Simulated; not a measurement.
# DyCd5, PBE: a self-consistent calculation at fixed positions

Program: an electronic-structure code (development build), plane waves with its own PAW datasets. The cell is a known structure type with other elements put in, then strained and with its atoms displaced. It was generated, and needn't be a real material.

## Input

Lengths are in Å, energies in eV and positions fractional. Keys for the starting density, mixing and convergence are left out.

```yaml
crystal:
  lattice:
    - [3.024429, 5.285009, 0.00276]
    - [-2.968928, 5.252966, 0.001612]
    - [0.000891, 0.001959, 4.665781]
  atoms:
    - { symbol: Dy, position: [0.974734, 0.022593, 0.978831] }
    - { symbol: Cd, position: [0.478298, 0.527246, 0.528336] }
    - { symbol: Cd, position: [0.531069, 0.987491, 0.519314] }
    - { symbol: Cd, position: [0.017108, 0.471059, 0.522234] }
    - { symbol: Cd, position: [0.319, 0.330216, 0.040907] }
    - { symbol: Cd, position: [0.664156, 0.687085, 0.981156] }
kpoints:
  mp_grid: { grid: [4, 4, 4], shift: [0.0, 0.0, 0.0] }
magnetization:
  spin_polarized: false
scf:
  occupations: { method: fermi_dirac }
  lower_state_search: "off"
hamiltonian:
  pseudopotentials: { kind: paw }
  xc: pbe
basis:
  ecutwfc: 420
```

## Result

- Free energy: -51874.7972 eV per cell, -8645.7995 eV per atom (its zero depends on the PAW datasets)
- Energy extrapolated to zero smearing: -51874.3546 eV per cell
- Valence electrons: 120
- k-points at the start of the run: 36
- Spin: not polarised

Electrons near each atom are the smooth valence density's integral over a sphere (radii in Å: Dy 1.40, Cd 1.40). The spheres may overlap, only waves up to 11 Å⁻¹ are summed, and the values aren't ionic charges.

| Atom | Electrons |
|---|---|
| Dy 1 | 17.78 |
| Cd 2 | 18.76 |
| Cd 3 | 18.82 |
| Cd 4 | 18.81 |
| Cd 5 | 18.81 |
| Cd 6 | 18.83 |

Long-wave Fourier components of the smooth valence density, as its integral over the cell times exp(-iG·r), in electrons:

| h k l | d, Å | Re | Im |
|---|---|---|---|
| 1 1 0 | 5.269 | -21.0 | 0.44 |
| 1 0 0 | 5.233 | -16.6 | 0.94 |
| 0 1 0 | 5.186 | -15.3 | -0.37 |
| 0 0 1 | 4.666 | -1.01 | 7.17 |
| 1 1 1 | 3.494 | 15.7 | 1.67 |
| 1 1 -1 | 3.492 | 6.81 | -1.99 |
| 1 0 1 | 3.484 | 9.33 | 2.73 |
| 1 0 -1 | 3.481 | 19.3 | 2.30 |
| 0 1 1 | 3.469 | 10.3 | -1.75 |
| 0 1 -1 | 3.468 | 20.0 | -2.08 |
| 2 1 0 | 3.045 | 25.2 | -1.48 |
| 1 2 0 | 3.017 | 25.4 | 3.64 |
| 1 -1 0 | 2.997 | 25.8 | 18.2 |
| 2 2 0 | 2.634 | 40.3 | -1.46 |

This state isn't known to be the ground state.
